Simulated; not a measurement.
# NaLi5Sn4, a composed functional: a self-consistent calculation at fixed positions

Program: an electronic-structure code (development build), plane waves with its own PAW datasets. The cell is strained, with displaced atoms. It was generated, and needn't be a real material.

## Input

Lengths are in Å, energies in eV and positions fractional. Keys for the starting density, mixing and convergence are left out.

```yaml
crystal:
  lattice:
    - [4.677458, -0.004519, 0.115627]
    - [-2.342642, 4.139268, -0.027761]
    - [-2.080467, 1.459163, 10.310784]
  atoms:
    - { symbol: Na, position: [0.521057, 0.452959, 0.49847] }
    - { symbol: Li, position: [0.556703, 0.400284, 0.770338] }
    - { symbol: Li, position: [0.000239, 0.042998, 0.799097] }
    - { symbol: Sn, position: [0.736691, 0.227324, 0.282164] }
    - { symbol: Sn, position: [0.651864, 0.339305, 0.014416] }
    - { symbol: Li, position: [0.889397, 0.149214, 0.587572] }
    - { symbol: Sn, position: [0.263898, 0.746998, 0.6724] }
    - { symbol: Li, position: [0.04782, 0.974027, 0.18008] }
    - { symbol: Sn, position: [0.303201, 0.665514, 0.95921] }
    - { symbol: Li, position: [0.11722, 0.859584, 0.389159] }
kpoints:
  mp_grid: { grid: [3, 3, 1], shift: [0, 0, 0] }
magnetization:
  spin_polarized: false
scf:
  occupations: { method: fermi_dirac }
hamiltonian:
  pseudopotentials: { kind: paw }
  xc: { preset: r2scan0, exx: 0.219 }
basis:
  ecutwfc: 500
```

## Result

The hybrid ran on the mesh above. Its free energy and density were then corrected to a 5×5×2 mesh, by adding the change that an r2SCAN run showed between the two meshes.

- Free energy: -26669.1387 eV per cell, -2666.9139 eV per atom (its zero depends on the PAW datasets)
- Valence electrons: 80
- k-points at the start of the run: 5
- Spin: not polarised

Electrons near each atom are the smooth valence density's integral over a sphere (radii in Å: Na 1.40, Li 1.40, Sn 1.40). The spheres may overlap, only waves up to 11 Å⁻¹ are summed, and the values aren't ionic charges.

| Atom | Electrons |
|---|---|
| Na 1 | 8.32 |
| Li 2 | 2.88 |
| Li 3 | 2.69 |
| Sn 4 | 12.29 |
| Sn 5 | 12.45 |
| Li 6 | 2.75 |
| Sn 7 | 12.40 |
| Li 8 | 2.64 |
| Sn 9 | 12.33 |
| Li 10 | 2.71 |

Long-wave Fourier components of the smooth valence density, as its integral over the cell times exp(-iG·r), in electrons:

| h k l | d, Å | Re | Im |
|---|---|---|---|
| 0 0 1 | 10.348 | 6.26 | 3.39 |
| 0 0 2 | 5.174 | 7.47 | -0.99 |
| 0 1 0 | 4.093 | -11.3 | -3.41 |
| 1 0 0 | 4.057 | -12.9 | -0.35 |
| 1 -1 -1 | 4.020 | -3.02 | -1.11 |
| 0 1 1 | 4.012 | -21.9 | -4.90 |
| 1 -1 0 | 3.975 | -18.8 | -5.18 |
| 1 0 -1 | 3.884 | -21.0 | 2.60 |
| 1 0 1 | 3.678 | 15.7 | -1.60 |
| 0 1 -1 | 3.628 | 12.7 | 3.35 |
| 1 -1 -2 | 3.554 | 8.59 | -5.93 |
| 0 1 2 | 3.466 | -13.2 | -0.22 |
| 1 -1 1 | 3.463 | -12.7 | 0.99 |
| 0 0 3 | 3.449 | 19.9 | 8.08 |

This state isn't known to be the ground state.
